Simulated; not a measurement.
# V6Pd2, r2SCAN +U: a self-consistent calculation at fixed positions

Program: an electronic-structure code (development build), plane waves with its own PAW datasets. The cell matches entry 1538798 of the Crystallography Open Database, at 0.977 times its volume per atom.

## Input

Lengths are in Å, energies in eV and positions fractional. Keys for the starting density, mixing and convergence are left out.

```yaml
crystal:
  lattice:
    - [4.7788485, 0.0, 0.0]
    - [0.0, 4.7788485, 0.0]
    - [0.0, 0.0, 4.7788485]
  atoms:
    - { symbol: V, position: [0.25, 0.0, 0.5], spin: 2.0 }
    - { symbol: V, position: [0.5, 0.75, 0.0], spin: 2.0 }
    - { symbol: V, position: [0.75, 0.0, 0.5], spin: 2.0 }
    - { symbol: V, position: [0.5, 0.25, 0.0], spin: 2.0 }
    - { symbol: V, position: [0.0, 0.5, 0.75], spin: 2.0 }
    - { symbol: V, position: [0.0, 0.5, 0.25], spin: 2.0 }
    - { symbol: Pd, position: [0.0, 0.0, 0.0], spin: 1.0 }
    - { symbol: Pd, position: [0.5, 0.5, 0.5], spin: 1.0 }
kpoints:
  mp_grid: { grid: [4, 4, 4], shift: [0.0, 0.0, 0.0] }
magnetization:
  spin_polarized: true
scf:
  occupations: { method: fermi_dirac }
hamiltonian:
  pseudopotentials: { kind: paw }
  xc: r2scan
  hubbard:
    projectors: all-electron-ortho-atomic
    sites:
      - { species: Pd, l: d, u_eff: 3.09 }
      - { species: V, l: d, u_eff: 5.79 }
basis:
  ecutwfc: 500
```

## Result

- Free energy: -31449.4760 eV per cell, -3931.1845 eV per atom (its zero depends on the PAW datasets)
- Energy extrapolated to zero smearing: -31449.4398 eV per cell
- Valence electrons: 114
- k-points at the start of the run: 36 (the crystal's symmetry wasn't imposed)
- Spin: collinear
- Total spin moment of the cell: about 0.2 μB

Electrons near each atom are the smooth valence density's integral over a sphere (radii in Å: V 1.40, Pd 1.40). The spheres may overlap, only waves up to 11 Å⁻¹ are summed, and the values aren't ionic charges. The spin moments are the program's own, from other spheres that don't overlap.

| Atom | Electrons | Spin moment, μB |
|---|---|---|
| V 1 | 12.50 | 2.68 |
| V 2 | 12.50 | 2.68 |
| V 3 | 12.50 | -2.67 |
| V 4 | 12.50 | -2.67 |
| V 5 | 12.50 | 2.67 |
| V 6 | 12.48 | -2.64 |
| Pd 7 | 17.88 | 0.01 |
| Pd 8 | 17.88 | 0.01 |

Long-wave Fourier components of the smooth valence density, as its integral over the cell times exp(-iG·r), in electrons:

| h k l | d, Å | Re | Im |
|---|---|---|---|
| 0 1 1 | 3.379 | 7.26 | -0.04 |
| 0 1 -1 | 3.379 | 7.21 | 0.00 |
| 1 0 1 | 3.379 | 7.21 | 0.00 |
| 1 0 -1 | 3.379 | 7.26 | -0.04 |
| 1 1 0 | 3.379 | 7.23 | -0.01 |
| 1 -1 0 | 3.379 | 7.27 | 0.00 |
| 1 -1 1 | 2.759 | 0.00 | 0.04 |
| 0 0 2 | 2.389 | 33.5 | 0.00 |
| 0 2 0 | 2.389 | 33.4 | 0.01 |
| 2 0 0 | 2.389 | 33.4 | 0.01 |
| 0 1 2 | 2.137 | 25.1 | -0.01 |
| 0 1 -2 | 2.137 | 25.1 | 0.01 |
| 0 2 1 | 2.137 | -25.1 | -0.01 |
| 0 2 -1 | 2.137 | -25.0 | 0.09 |

This state isn't known to be the ground state.
